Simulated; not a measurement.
# Ba2S6Ta2, PBE: a self-consistent calculation at fixed positions

Program: an electronic-structure code (development build), plane waves with its own PAW datasets. The cell is a slab in vacuum. It was generated, and needn't be a real material.

## Input

Lengths are in Å, energies in eV and positions fractional. Keys for the starting density, mixing and convergence are left out.

```yaml
crystal:
  lattice:
    - [7.021572, 0.0, 0.0]
    - [0.206505, -5.750921, 0.0]
    - [0.0, 0.0, 18.057954]
  atoms:
    - { symbol: Ba, position: [0.058867, 0.731513, 0.19073] }
    - { symbol: Ba, position: [0.547529, 0.239811, 0.082404] }
    - { symbol: S, position: [0.045523, 0.243004, 0.082384] }
    - { symbol: S, position: [0.791669, 0.741807, 0.027298] }
    - { symbol: S, position: [0.314529, 0.22407, 0.240849] }
    - { symbol: S, position: [0.562421, 0.728868, 0.190311] }
    - { symbol: S, position: [0.821011, 0.229365, 0.241559] }
    - { symbol: S, position: [0.30045, 0.746582, 0.030097] }
    - { symbol: Ta, position: [0.56655, 0.96416, 0.299616] }
    - { symbol: Ta, position: [0.566929, 0.468827, 0.298553] }
kpoints:
  mp_grid: { grid: [3, 3, 1], shift: [0.5, 0.5, 0.0] }
magnetization:
  spin_polarized: false
scf:
  occupations: { method: fermi_dirac }
  lower_state_search: "off"
hamiltonian:
  pseudopotentials: { kind: paw }
  xc: pbe
basis:
  ecutwfc: 420
```

## Result

- Free energy: -37177.6740 eV per cell, -3717.7674 eV per atom (its zero depends on the PAW datasets)
- Energy extrapolated to zero smearing: -37177.4535 eV per cell
- Valence electrons: 82
- k-points at the start of the run: 5
- Spin: not polarised

Electrons near each atom are the smooth valence density's integral over a sphere (radii in Å: Ba 1.40, S 1.32, Ta 1.40). The spheres may overlap, only waves up to 11 Å⁻¹ are summed, and the values aren't ionic charges.

| Atom | Electrons |
|---|---|
| Ba 1 | 7.29 |
| Ba 2 | 7.29 |
| S 3 | 4.96 |
| S 4 | 4.90 |
| S 5 | 5.31 |
| S 6 | 5.37 |
| S 7 | 5.30 |
| S 8 | 4.91 |
| Ta 9 | 11.08 |
| Ta 10 | 11.09 |

Long-wave Fourier components of the smooth valence density, as its integral over the cell times exp(-iG·r), in electrons:

| h k l | d, Å | Re | Im |
|---|---|---|---|
| 0 0 1 | 18.058 | 23.7 | -59.9 |
| 0 0 2 | 9.029 | -22.9 | -13.1 |
| 1 0 0 | 7.017 | -20.4 | 9.06 |
| 1 0 1 | 6.541 | 12.8 | 15.7 |
| 1 0 -1 | 6.541 | -3.20 | -20.3 |
| 0 0 3 | 6.019 | 13.0 | 10.5 |
| 0 1 0 | 5.751 | 0.17 | 0.48 |
| 1 0 2 | 5.541 | 7.74 | -16.3 |
| 1 0 -2 | 5.541 | 17.5 | 4.51 |
| 0 1 1 | 5.480 | -2.73 | 2.65 |
| 0 1 -1 | 5.480 | 2.24 | 3.10 |
| 0 1 2 | 4.851 | -0.40 | 4.17 |
| 0 1 -2 | 4.851 | -0.06 | 3.41 |
| 1 0 3 | 4.569 | -19.1 | -1.02 |

This state isn't known to be the ground state.
